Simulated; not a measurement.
# Ni2Si2Tm, PBE: a self-consistent calculation at fixed positions

Program: an electronic-structure code (development build), plane waves with its own PAW datasets. The cell matches entry 1537820 of the Crystallography Open Database, at 0.979 times its volume per atom.

## Input

Lengths are in Å, energies in eV and positions fractional. Keys for the starting density, mixing and convergence are left out.

```yaml
crystal:
  lattice:
    - [-1.94348159, 1.94348159, 4.72513307]
    - [1.94348159, -1.94348159, 4.72513307]
    - [1.94348159, 1.94348159, -4.72513307]
  atoms:
    - { symbol: Ni, position: [0.75, 0.25, 0.5] }
    - { symbol: Ni, position: [0.25, 0.75, 0.5] }
    - { symbol: Si, position: [0.375, 0.375, 0.0] }
    - { symbol: Si, position: [0.625, 0.625, 0.0] }
    - { symbol: Tm, position: [0.0, 0.0, 0.0] }
kpoints:
  mp_grid: { grid: [5, 5, 7], shift: [0.5, 0.5, 0.0] }
magnetization:
  spin_polarized: true
scf:
  occupations: { method: gaussian, width: 0.187 }
hamiltonian:
  pseudopotentials: { kind: paw }
  xc: pbe
basis:
  ecutwfc: 420
```

## Result

- Free energy: -25866.4422 eV per cell, -5173.2884 eV per atom (its zero depends on the PAW datasets)
- Energy extrapolated to zero smearing: -25866.3523 eV per cell
- Valence electrons: 67
- k-points at the start of the run: 88 (the crystal's symmetry wasn't imposed)
- Spin: collinear
- Total spin moment of the cell: about 1.4 μB

Electrons near each atom are the smooth valence density's integral over a sphere (radii in Å: Ni 1.38, Si 1.40, Tm 1.40). The spheres may overlap, only waves up to 11 Å⁻¹ are summed, and the values aren't ionic charges. The spin moments are the program's own, from other spheres that don't overlap.

| Atom | Electrons | Spin moment, μB |
|---|---|---|
| Ni 1 | 18.16 | 0.01 |
| Ni 2 | 18.16 | 0.01 |
| Si 3 | 3.86 | 0.00 |
| Si 4 | 3.86 | 0.00 |
| Tm 5 | 20.95 | 1.47 |

Long-wave Fourier components of the smooth valence density, as its integral over the cell times exp(-iG·r), in electrons:

| h k l | d, Å | Re | Im |
|---|---|---|---|
| 1 1 -1 | 4.725 | -12.6 | 0.00 |
| 1 0 -1 | 3.595 | 14.9 | 0.00 |
| 0 1 0 | 3.595 | 14.9 | 0.00 |
| 0 1 -1 | 3.595 | 14.9 | 0.00 |
| 1 0 0 | 3.595 | 14.9 | 0.00 |
| 0 0 1 | 2.748 | -9.55 | 0.00 |
| 1 -1 0 | 2.748 | -9.56 | 0.00 |
| 2 1 -2 | 2.447 | 14.4 | 0.00 |
| 1 2 -2 | 2.447 | 14.4 | 0.00 |
| 1 2 -1 | 2.447 | 14.4 | 0.00 |
| 2 1 -1 | 2.447 | 14.4 | 0.00 |
| 0 2 -1 | 2.376 | 37.2 | 0.00 |
| 1 1 -2 | 2.376 | 37.2 | 0.00 |
| 2 0 -1 | 2.376 | 37.2 | 0.00 |

This state isn't known to be the ground state. An open f shell has many self-consistent states, and a run often ends in a higher one.
